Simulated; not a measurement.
# Si6Te2, HSE06: a self-consistent calculation at fixed positions

Program: an electronic-structure code (development build), plane waves with its own PAW datasets. The cell is a known structure type with other elements put in, at an estimated volume. It was generated, and needn't be a real material.

## Input

Lengths are in Å, energies in eV and positions fractional. Keys for the starting density, mixing and convergence are left out.

```yaml
crystal:
  lattice:
    - [3.501222, 0.0, 0.0]
    - [1.750611, -5.420196, 0.0]
    - [0.0, 0.0, -7.805265]
  atoms:
    - { symbol: Si, position: [0.5864, 0.8272, 0.75] }
    - { symbol: Si, position: [0.4136, 0.1728, 0.25] }
    - { symbol: Si, position: [0.1479, 0.7042, 0.4335] }
    - { symbol: Si, position: [0.8521, 0.2958, 0.9335] }
    - { symbol: Si, position: [0.8521, 0.2958, 0.5665] }
    - { symbol: Si, position: [0.1479, 0.7042, 0.0665] }
    - { symbol: Te, position: [0.2432, 0.5136, 0.75] }
    - { symbol: Te, position: [0.7568, 0.4864, 0.25] }
kpoints:
  mp_grid: { grid: [4, 2, 2], shift: [0, 0, 0] }
magnetization:
  spin_polarized: false
scf:
  occupations: { method: fermi_dirac }
hamiltonian:
  pseudopotentials: { kind: paw }
  xc: hse06
basis:
  ecutwfc: 420
```

## Result

The hybrid ran on the mesh above. Its free energy and density were then corrected to a 5×4×3 mesh, by adding the change that a PBE run showed between the two meshes.

- Free energy: -17773.2613 eV per cell, -2221.6577 eV per atom (its zero depends on the PAW datasets)
- Valence electrons: 56
- k-points at the start of the run: 12
- Spin: not polarised

Electrons near each atom are the smooth valence density's integral over a sphere (radii in Å: Si 1.40, Te 1.40). The spheres may overlap, only waves up to 11 Å⁻¹ are summed, and the values aren't ionic charges.

| Atom | Electrons |
|---|---|
| Si 1 | 3.29 |
| Si 2 | 3.29 |
| Si 3 | 3.27 |
| Si 4 | 3.27 |
| Si 5 | 3.27 |
| Si 6 | 3.27 |
| Te 7 | 14.68 |
| Te 8 | 14.68 |

Long-wave Fourier components of the smooth valence density, as its integral over the cell times exp(-iG·r), in electrons:

| h k l | d, Å | Re | Im |
|---|---|---|---|
| 0 1 0 | 5.420 | -26.7 | 0.00 |
| 0 1 1 | 4.452 | -2.55 | 0.00 |
| 0 1 -1 | 4.452 | 2.55 | 0.00 |
| 0 0 2 | 3.903 | -21.3 | 0.00 |
| 1 0 0 | 3.332 | 1.74 | 0.00 |
| 1 1 0 | 3.332 | 1.73 | 0.00 |
| 0 1 2 | 3.167 | 17.5 | 0.00 |
| 0 1 -2 | 3.167 | 17.5 | 0.00 |
| 1 0 1 | 3.064 | 16.4 | 0.00 |
| 1 0 -1 | 3.064 | -16.4 | 0.00 |
| 1 1 1 | 3.064 | -16.4 | 0.00 |
| 1 1 -1 | 3.064 | 16.4 | 0.00 |
| 0 2 0 | 2.710 | 13.7 | 0.00 |
| 0 2 1 | 2.560 | 1.37 | 0.00 |

This state isn't known to be the ground state.
